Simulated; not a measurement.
# CeGa, r2SCAN: a self-consistent calculation at fixed positions

Program: an electronic-structure code (development build), plane waves with its own PAW datasets. The cell is a known structure type with other elements put in, at an estimated volume. It was generated, and needn't be a real material.

## Input

Lengths are in Å, energies in eV and positions fractional. Keys for the starting density, mixing and convergence are left out.

```yaml
crystal:
  lattice:
    - [0.0, 3.164988, 3.164988]
    - [3.164988, 0.0, 3.164988]
    - [3.164988, 3.164988, 0.0]
  atoms:
    - { symbol: Ce, position: [0.0, 0.0, 0.0] }
    - { symbol: Ga, position: [0.5, 0.5, 0.5] }
kpoints:
  mp_grid: { grid: [5, 5, 5], shift: [0.0, 0.0, 0.0] }
magnetization:
  spin_polarized: false
scf:
  occupations: { method: cold, width: 0.0612 }
  lower_state_search: standard
hamiltonian:
  pseudopotentials: { kind: paw }
  xc: r2scan
basis:
  ecutwfc: 500
```

## Result

- Free energy: -10380.0411 eV per cell, -5190.0206 eV per atom (its zero depends on the PAW datasets)
- Energy extrapolated to zero smearing: -10380.0405 eV per cell
- Valence electrons: 25
- k-points at the start of the run: 10
- Spin: not polarised

Electrons near each atom are the smooth valence density's integral over a sphere (radii in Å: Ce 1.40, Ga 1.40). The spheres may overlap, only waves up to 11 Å⁻¹ are summed, and the values aren't ionic charges.

| Atom | Electrons |
|---|---|
| Ce 1 | 9.24 |
| Ga 2 | 11.95 |

Long-wave Fourier components of the smooth valence density, as its integral over the cell times exp(-iG·r), in electrons:

| h k l | d, Å | Re | Im |
|---|---|---|---|
| 0 0 1 | 3.655 | -4.11 | 0.00 |
| 0 1 0 | 3.655 | -4.11 | 0.00 |
| 1 0 0 | 3.655 | -4.11 | 0.00 |
| 1 1 1 | 3.655 | -4.11 | 0.00 |
| 0 1 1 | 3.165 | 14.2 | 0.00 |
| 1 0 1 | 3.165 | 14.2 | 0.00 |
| 1 1 0 | 3.165 | 14.2 | 0.00 |
| 0 1 -1 | 2.238 | 9.84 | 0.00 |
| 1 0 -1 | 2.238 | 9.84 | 0.00 |
| 1 1 2 | 2.238 | 9.84 | 0.00 |
| 1 2 1 | 2.238 | 9.84 | 0.00 |
| 1 -1 0 | 2.238 | 9.84 | 0.00 |
| 2 1 1 | 2.238 | 9.84 | 0.00 |
| 1 1 -1 | 1.909 | -5.40 | 0.00 |

This state isn't known to be the ground state.
